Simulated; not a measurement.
# CdGd, PBE: a self-consistent calculation at fixed positions

Program: an electronic-structure code (development build), plane waves with its own PAW datasets. The cell is a known structure type with other elements put in, then strained and with its atoms displaced. It was generated, and needn't be a real material.

## Input

Lengths are in Å, energies in eV and positions fractional. Keys for the starting density, mixing and convergence are left out.

```yaml
crystal:
  lattice:
    - [3.873719, -0.068815, 0.083343]
    - [-0.068815, 3.919935, -0.035481]
    - [0.083343, -0.035481, 3.852791]
  atoms:
    - { symbol: Cd, position: [0.984623, 0.890667, 0.011552] }
    - { symbol: Gd, position: [0.463379, 0.548165, 0.529922] }
kpoints:
  mp_grid: { grid: [5, 5, 5], shift: [0.0, 0.5, 0.0] }
magnetization:
  spin_polarized: false
scf:
  occupations: { method: fermi_dirac }
  lower_state_search: "off"
hamiltonian:
  pseudopotentials: { kind: paw }
  xc: pbe
basis:
  ecutwfc: 420
```

## Result

- Free energy: -17579.9823 eV per cell, -8789.9912 eV per atom (its zero depends on the PAW datasets)
- Energy extrapolated to zero smearing: -17579.5455 eV per cell
- Valence electrons: 38
- k-points at the start of the run: 63
- Spin: not polarised

Electrons near each atom are the smooth valence density's integral over a sphere (radii in Å: Cd 1.40, Gd 1.40). The spheres may overlap, only waves up to 11 Å⁻¹ are summed, and the values aren't ionic charges.

| Atom | Electrons |
|---|---|
| Cd 1 | 18.82 |
| Gd 2 | 15.83 |

Long-wave Fourier components of the smooth valence density, as its integral over the cell times exp(-iG·r), in electrons:

| h k l | d, Å | Re | Im |
|---|---|---|---|
| 0 1 0 | 3.918 | -0.02 | 13.8 |
| 1 0 0 | 3.869 | 3.23 | -1.38 |
| 0 0 1 | 3.850 | 3.15 | 1.23 |
| 1 -1 0 | 2.802 | 19.1 | -2.08 |
| 1 0 1 | 2.789 | 22.6 | 0.73 |
| 0 1 -1 | 2.770 | 18.9 | 7.59 |
| 0 1 1 | 2.723 | 18.7 | 2.65 |
| 1 1 0 | 2.706 | 18.4 | 8.08 |
| 1 0 -1 | 2.673 | 20.8 | 5.93 |
| 1 -1 1 | 2.313 | 0.73 | -9.42 |
| 1 1 1 | 2.233 | 0.25 | 8.82 |
| 1 -1 -1 | 2.220 | 3.08 | -10.3 |
| 1 1 -1 | 2.196 | -0.96 | 6.82 |
| 0 2 0 | 1.959 | 7.01 | 5.10 |

This state isn't known to be the ground state.
